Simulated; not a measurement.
# Si2, PBE: a self-consistent calculation at fixed positions

Program: an electronic-structure code (development build), plane waves with its own PAW datasets. The system is an isolated atom, molecule or cluster in a periodic box.

## Input

Lengths are in Å, energies in eV and positions fractional. Keys for the starting density, mixing and convergence are left out.

```yaml
crystal:
  lattice:
    - [10.653109, 0.0, 0.0]
    - [0.0, 8.479939, 0.0]
    - [0.0, 0.0, 8.573343]
  atoms:
    - { symbol: Si, position: [0.984186, 0.986162, 0.957149] }
    - { symbol: Si, position: [0.216802, 0.996254, 0.840627] }
kpoints:
  mp_grid: { grid: [1, 1, 1], shift: [0.0, 0.0, 0.0] }
magnetization:
  spin_polarized: false
scf:
  occupations: { method: fermi_dirac }
  lower_state_search: "off"
hamiltonian:
  pseudopotentials: { kind: paw }
  xc: pbe
basis:
  ecutwfc: 420
```

## Result

- Free energy: -1265.1502 eV per cell, -632.5751 eV per atom (its zero depends on the PAW datasets)
- Energy extrapolated to zero smearing: -1264.9963 eV per cell
- Valence electrons: 8
- k-points at the start of the run: 1
- Spin: not polarised

Electrons near each atom are the smooth valence density's integral over a sphere (radii in Å: Si 1.40). The spheres may overlap, only waves up to 11 Å⁻¹ are summed, and the values aren't ionic charges.

| Atom | Electrons |
|---|---|
| Si 1 | 2.65 |
| Si 2 | 2.65 |

Long-wave Fourier components of the smooth valence density, as its integral over the cell times exp(-iG·r), in electrons:

| h k l | d, Å | Re | Im |
|---|---|---|---|
| 1 0 0 | 10.653 | 4.26 | -3.11 |
| 0 0 1 | 8.573 | 5.07 | 3.74 |
| 0 1 0 | 8.480 | 6.72 | 0.37 |
| 1 0 1 | 6.679 | 5.66 | 0.02 |
| 1 0 -1 | 6.679 | 0.81 | -2.59 |
| 1 1 0 | 6.635 | 3.62 | -2.35 |
| 1 -1 0 | 6.635 | 3.54 | -2.90 |
| 0 1 1 | 6.029 | 4.16 | 3.43 |
| 0 1 -1 | 6.029 | 4.39 | -2.88 |
| 2 0 0 | 5.327 | 0.18 | -0.56 |
| 1 1 1 | 5.247 | 4.73 | 0.28 |
| 1 1 -1 | 5.247 | 0.76 | -2.01 |
| 1 -1 1 | 5.247 | 4.85 | -0.25 |
| 1 -1 -1 | 5.247 | 0.60 | -2.36 |

This state isn't known to be the ground state.
